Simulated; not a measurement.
# Ta3Se6, PBE: a self-consistent calculation at fixed positions

Program: an electronic-structure code (development build), plane waves with its own PAW datasets. The cell is a known structure type with other elements put in, at an estimated volume. It was generated, and needn't be a real material.

## Input

Lengths are in Å, energies in eV and positions fractional. Keys for the starting density, mixing and convergence are left out.

```yaml
crystal:
  lattice:
    - [2.73797, 4.742299, 0.0]
    - [-2.73797, 4.742299, 0.0]
    - [0.0, 0.0, 8.449161]
  atoms:
    - { symbol: Ta, position: [0.5, 0.5, 0.5] }
    - { symbol: Ta, position: [0.5, 0.0, 0.83333] }
    - { symbol: Ta, position: [0.0, 0.5, 0.16667] }
    - { symbol: Se, position: [0.167, 0.167, 0.5] }
    - { symbol: Se, position: [0.833, 0.334, 0.83333] }
    - { symbol: Se, position: [0.666, 0.167, 0.16667] }
    - { symbol: Se, position: [0.833, 0.833, 0.5] }
    - { symbol: Se, position: [0.167, 0.666, 0.83333] }
    - { symbol: Se, position: [0.334, 0.833, 0.16667] }
kpoints:
  mp_grid: { grid: [4, 4, 2], shift: [0.0, 0.0, 0.5] }
magnetization:
  spin_polarized: false
scf:
  occupations: { method: gaussian, width: 0.0363 }
  lower_state_search: "off"
hamiltonian:
  pseudopotentials: { kind: paw }
  xc: pbe
basis:
  ecutwfc: 420
```

## Result

- Free energy: -62606.5753 eV per cell, -6956.2861 eV per atom (its zero depends on the PAW datasets)
- Energy extrapolated to zero smearing: -62606.5707 eV per cell
- Valence electrons: 135
- k-points at the start of the run: 4
- Spin: not polarised

Electrons near each atom are the smooth valence density's integral over a sphere (radii in Å: Ta 1.40, Se 1.40). The spheres may overlap, only waves up to 11 Å⁻¹ are summed, and the values aren't ionic charges.

| Atom | Electrons |
|---|---|
| Ta 1 | 10.56 |
| Ta 2 | 10.56 |
| Ta 3 | 10.56 |
| Se 4 | 14.76 |
| Se 5 | 14.77 |
| Se 6 | 14.77 |
| Se 7 | 14.76 |
| Se 8 | 14.77 |
| Se 9 | 14.77 |

Long-wave Fourier components of the smooth valence density, as its integral over the cell times exp(-iG·r), in electrons:

| h k l | d, Å | Re | Im |
|---|---|---|---|
| 0 1 0 | 4.742 | 3.82 | 0.00 |
| 1 0 0 | 4.742 | 3.82 | 0.00 |
| 1 1 0 | 4.742 | 3.82 | 0.00 |
| 0 1 1 | 4.135 | -4.21 | -7.30 |
| 0 1 -1 | 4.135 | -4.21 | 7.30 |
| 1 0 1 | 4.135 | -4.21 | 7.30 |
| 1 0 -1 | 4.135 | -4.21 | -7.30 |
| 1 1 1 | 4.135 | 8.43 | 0.00 |
| 1 1 -1 | 4.135 | 8.43 | 0.00 |
| 0 1 2 | 3.154 | 4.42 | -7.65 |
| 0 1 -2 | 3.154 | 4.42 | 7.65 |
| 1 0 2 | 3.154 | 4.42 | 7.65 |
| 1 0 -2 | 3.154 | 4.42 | -7.65 |
| 1 1 2 | 3.154 | -8.84 | 0.00 |

This state isn't known to be the ground state.
